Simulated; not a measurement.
# BaP2Zn2, HSE06 with spin-orbit coupling: a self-consistent calculation at fixed positions

Program: an electronic-structure code (development build), plane waves with its own PAW datasets. The cell is strained, with displaced atoms. It was generated, and needn't be a real material.

## Input

Lengths are in Å, energies in eV and positions fractional. Keys for the starting density, mixing and convergence are left out.

```yaml
crystal:
  lattice:
    - [-0.01864, 4.04223, 0.069498]
    - [4.065637, -0.01864, -0.045524]
    - [2.098416, 1.897424, -6.580303]
  atoms:
    - { symbol: Ba, position: [0.986321, 0.999005, 0.996824] }
    - { symbol: P, position: [0.352646, 0.356895, 0.272928] }
    - { symbol: P, position: [0.628565, 0.640004, 0.718795] }
    - { symbol: Zn, position: [0.760673, 0.27509, 0.489373] }
    - { symbol: Zn, position: [0.245661, 0.740467, 0.490444] }
kpoints:
  mp_grid: { grid: [3, 3, 2], shift: [0, 0, 0] }
magnetization:
  noncollinear: true
  spin_orbit: true
scf:
  occupations: { method: fermi_dirac }
hamiltonian:
  pseudopotentials: { kind: paw_fr }
  xc: hse06
basis:
  ecutwfc: 420
```

## Result

The hybrid ran on the mesh above. Its free energy and density were then corrected to a 5×5×3 mesh, by adding the change that a PBE run showed between the two meshes.

- Free energy: -14105.5433 eV per cell, -2821.1087 eV per atom (its zero depends on the PAW datasets)
- Valence electrons: 44
- k-points at the start of the run: 10
- Spin: spinor wavefunctions, with every site's spin moment under 0.01 μB

Electrons near each atom are the smooth valence density's integral over a sphere (radii in Å: Ba 1.40, P 1.39, Zn 1.40). The spheres may overlap, only waves up to 11 Å⁻¹ are summed, and the values aren't ionic charges.

| Atom | Electrons |
|---|---|
| Ba 1 | 7.33 |
| P 2 | 4.61 |
| P 3 | 4.57 |
| Zn 4 | 11.31 |
| Zn 5 | 11.31 |

Long-wave Fourier components of the smooth valence density, as its integral over the cell times exp(-iG·r), in electrons:

| h k l | d, Å | Re | Im |
|---|---|---|---|
| 0 0 1 | 6.588 | -15.6 | -1.25 |
| 0 1 1 | 3.909 | 3.21 | 0.02 |
| 1 0 0 | 3.901 | 2.15 | 0.19 |
| 0 1 0 | 3.860 | -0.72 | 0.10 |
| 1 0 1 | 3.826 | 0.41 | 0.17 |
| 0 0 2 | 3.294 | 17.3 | 2.17 |
| 1 0 -1 | 3.026 | 5.81 | 0.41 |
| 0 1 2 | 3.017 | 4.87 | 0.22 |
| 0 1 -1 | 2.951 | 8.18 | -0.31 |
| 1 0 2 | 2.924 | 6.79 | 0.81 |
| 1 -1 0 | 2.878 | -9.98 | -0.06 |
| 1 1 1 | 2.853 | -9.91 | 0.75 |
| 1 -1 -1 | 2.677 | 18.1 | -0.38 |
| 1 1 0 | 2.627 | 17.6 | -0.84 |

This state isn't known to be the ground state.
